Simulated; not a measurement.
# Na2, a composed functional: a self-consistent calculation at fixed positions

Program: an electronic-structure code (development build), plane waves with its own PAW datasets. The cell is a known structure type with other elements put in, at an estimated volume. It was generated, and needn't be a real material.

## Input

Lengths are in Å, energies in eV and positions fractional. Keys for the starting density, mixing and convergence are left out.

```yaml
crystal:
  lattice:
    - [1.631469, 2.825784, 0.0]
    - [-1.631469, 2.825784, 0.0]
    - [0.0, 0.0, 5.084369]
  atoms:
    - { symbol: Na, position: [0.33333, 0.33334, 0.25] }
    - { symbol: Na, position: [0.66666, 0.66667, 0.75] }
kpoints:
  mp_grid: { grid: [6, 6, 4], shift: [0.0, 0.0, 0.5] }
magnetization:
  spin_polarized: false
scf:
  occupations: { method: fermi_dirac, width: 0.0152 }
  lower_state_search: "off"
hamiltonian:
  pseudopotentials: { kind: paw }
  xc: { exchange: pbe, correlation: pbe }
basis:
  ecutwfc: 420
```

## Result

- Free energy: -2972.2924 eV per cell, -1486.1462 eV per atom (its zero depends on the PAW datasets)
- Energy extrapolated to zero smearing: -2972.2909 eV per cell
- Valence electrons: 18
- k-points at the start of the run: 14
- Spin: not polarised

Electrons near each atom are the smooth valence density's integral over a sphere (radii in Å: Na 1.40). The spheres may overlap, only waves up to 11 Å⁻¹ are summed, and the values aren't ionic charges.

| Atom | Electrons |
|---|---|
| Na 1 | 8.37 |
| Na 2 | 8.37 |

Long-wave Fourier components of the smooth valence density, as its integral over the cell times exp(-iG·r), in electrons:

| h k l | d, Å | Re | Im |
|---|---|---|---|
| 0 1 0 | 2.826 | -6.44 | 0.00 |
| 1 1 0 | 2.826 | -6.44 | 0.00 |
| 1 0 0 | 2.826 | -6.44 | 0.00 |
| 0 0 2 | 2.542 | -12.3 | 0.00 |
| 0 1 1 | 2.470 | -10.5 | 0.00 |
| 0 1 -1 | 2.470 | 10.5 | 0.00 |
| 1 0 1 | 2.470 | -10.5 | 0.00 |
| 1 0 -1 | 2.470 | 10.5 | 0.00 |
| 1 1 1 | 2.470 | 10.5 | 0.00 |
| 1 1 -1 | 2.470 | -10.5 | 0.00 |
| 0 1 2 | 1.890 | 5.10 | 0.00 |
| 0 1 -2 | 1.890 | 5.10 | 0.00 |
| 1 0 2 | 1.890 | 5.10 | 0.00 |
| 1 0 -2 | 1.890 | 5.10 | 0.00 |

This state isn't known to be the ground state.
